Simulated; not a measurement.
# OH2, a composed functional: a self-consistent calculation at fixed positions

Program: an electronic-structure code (development build), plane waves with its own PAW datasets. The system is an isolated atom, molecule or cluster in a periodic box.

## Input

Lengths are in Å, energies in eV and positions fractional. Keys for the starting density, mixing and convergence are left out.

```yaml
crystal:
  lattice:
    - [10.576442, 0.0, 0.0]
    - [0.0, 9.926861, 0.0]
    - [0.0, 0.0, 9.566146]
  atoms:
    - { symbol: O, position: [0.487305159, 0.459745886, 0.477081752] }
    - { symbol: H, position: [0.568490675, 0.487267643, 0.522918248] }
    - { symbol: H, position: [0.431509325, 0.540254114, 0.493938882] }
kpoints:
  mp_grid: { grid: [1, 1, 1], shift: [0.0, 0.0, 0.0] }
magnetization:
  spin_polarized: false
scf:
  occupations: { method: fermi_dirac }
  lower_state_search: "off"
hamiltonian:
  pseudopotentials: { kind: paw }
  xc: { exchange: rpbe, correlation: vwn5 }
basis:
  ecutwfc: 420
```

## Result

- Free energy: -610.5476 eV per cell, -203.5159 eV per atom (its zero depends on the PAW datasets)
- Energy extrapolated to zero smearing: -610.5476 eV per cell
- Valence electrons: 8
- k-points at the start of the run: 1
- Spin: not polarised

Electrons near each atom are the smooth valence density's integral over a sphere (radii in Å: O 0.95, H 0.66). The spheres may overlap, only waves up to 11 Å⁻¹ are summed, and the values aren't ionic charges.

| Atom | Electrons |
|---|---|
| O 1 | 5.88 |
| H 2 | 0.97 |
| H 3 | 0.96 |

Long-wave Fourier components of the smooth valence density, as its integral over the cell times exp(-iG·r), in electrons:

| h k l | d, Å | Re | Im |
|---|---|---|---|
| 1 0 0 | 10.576 | -7.62 | -0.51 |
| 0 1 0 | 9.927 | -7.48 | -1.48 |
| 0 0 1 | 9.566 | -7.59 | -0.84 |
| 1 1 0 | 7.238 | 7.08 | 1.90 |
| 1 -1 0 | 7.238 | 7.18 | -0.97 |
| 1 0 1 | 7.095 | 7.14 | 1.30 |
| 1 0 -1 | 7.095 | 7.34 | -0.33 |
| 0 1 1 | 6.888 | 6.92 | 2.18 |
| 0 1 -1 | 6.888 | 7.30 | 0.62 |
| 1 1 1 | 5.772 | -6.45 | -2.56 |
| 1 1 -1 | 5.772 | -7.00 | -1.06 |
| 1 -1 1 | 5.772 | -6.92 | 0.14 |
| 1 -1 -1 | 5.772 | -6.74 | 1.69 |
| 2 0 0 | 5.288 | 6.61 | 0.93 |

This state isn't known to be the ground state.
